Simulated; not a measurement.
# Rh4Ge6, r2SCAN: a self-consistent calculation at fixed positions

Program: an electronic-structure code (development build), plane waves with its own PAW datasets. The cell is a known structure type with other elements put in, then strained and with its atoms displaced. It was generated, and needn't be a real material.

## Input

Lengths are in Å, energies in eV and positions fractional. Keys for the starting density, mixing and convergence are left out.

```yaml
crystal:
  lattice:
    - [5.471956, 0.089478, -0.037697]
    - [2.625797, -6.810297, -0.027657]
    - [1.404738, 0.017092, -4.115288]
  atoms:
    - { symbol: Rh, position: [0.095818, 0.785423, 0.00679] }
    - { symbol: Rh, position: [0.888801, 0.257318, 0.983674] }
    - { symbol: Rh, position: [0.475687, 0.499382, 0.489046] }
    - { symbol: Rh, position: [0.00431, 0.498237, 0.486467] }
    - { symbol: Ge, position: [0.687976, 0.000147, 0.510131] }
    - { symbol: Ge, position: [0.315624, 0.004618, 0.514079] }
    - { symbol: Ge, position: [0.553192, 0.249086, 0.843915] }
    - { symbol: Ge, position: [0.188734, 0.257529, 0.224593] }
    - { symbol: Ge, position: [0.46057, 0.752912, 0.17576] }
    - { symbol: Ge, position: [0.787995, 0.761004, 0.835363] }
kpoints:
  mp_grid: { grid: [4, 3, 5], shift: [0.5, 0.5, 0.0] }
magnetization:
  spin_polarized: false
scf:
  occupations: { method: gaussian, width: 0.0635 }
  lower_state_search: "off"
hamiltonian:
  pseudopotentials: { kind: paw }
  xc: r2scan
basis:
  ecutwfc: 500
```

## Result

- Free energy: -51465.0236 eV per cell, -5146.5024 eV per atom (its zero depends on the PAW datasets)
- Energy extrapolated to zero smearing: -51465.0191 eV per cell
- Valence electrons: 152
- k-points at the start of the run: 30
- Spin: not polarised

Electrons near each atom are the smooth valence density's integral over a sphere (radii in Å: Rh 1.40, Ge 1.40). The spheres may overlap, only waves up to 11 Å⁻¹ are summed, and the values aren't ionic charges.

| Atom | Electrons |
|---|---|
| Rh 1 | 16.57 |
| Rh 2 | 16.59 |
| Rh 3 | 16.55 |
| Rh 4 | 16.83 |
| Ge 5 | 13.87 |
| Ge 6 | 13.87 |
| Ge 7 | 14.02 |
| Ge 8 | 14.65 |
| Ge 9 | 14.25 |
| Ge 10 | 14.42 |

Long-wave Fourier components of the smooth valence density, as its integral over the cell times exp(-iG·r), in electrons:

| h k l | d, Å | Re | Im |
|---|---|---|---|
| 0 1 0 | 6.852 | -2.02 | -0.98 |
| 1 0 0 | 4.884 | -2.10 | 0.18 |
| 1 1 0 | 4.783 | -6.75 | 0.36 |
| 0 0 1 | 4.106 | -3.58 | -1.68 |
| 1 0 1 | 3.772 | -5.54 | 6.43 |
| 1 1 1 | 3.731 | -0.72 | 0.16 |
| 0 1 1 | 3.526 | 6.11 | 7.19 |
| 0 1 -1 | 3.517 | 5.16 | -1.43 |
| 1 -1 0 | 3.477 | -6.99 | 2.80 |
| 0 2 0 | 3.426 | -19.3 | 8.65 |
| 1 2 0 | 3.369 | -10.8 | 1.10 |
| 1 -1 1 | 2.998 | 20.0 | -7.06 |
| 1 2 1 | 2.936 | 23.0 | -2.03 |
| 1 0 -1 | 2.750 | 37.2 | 7.45 |

This state isn't known to be the ground state.
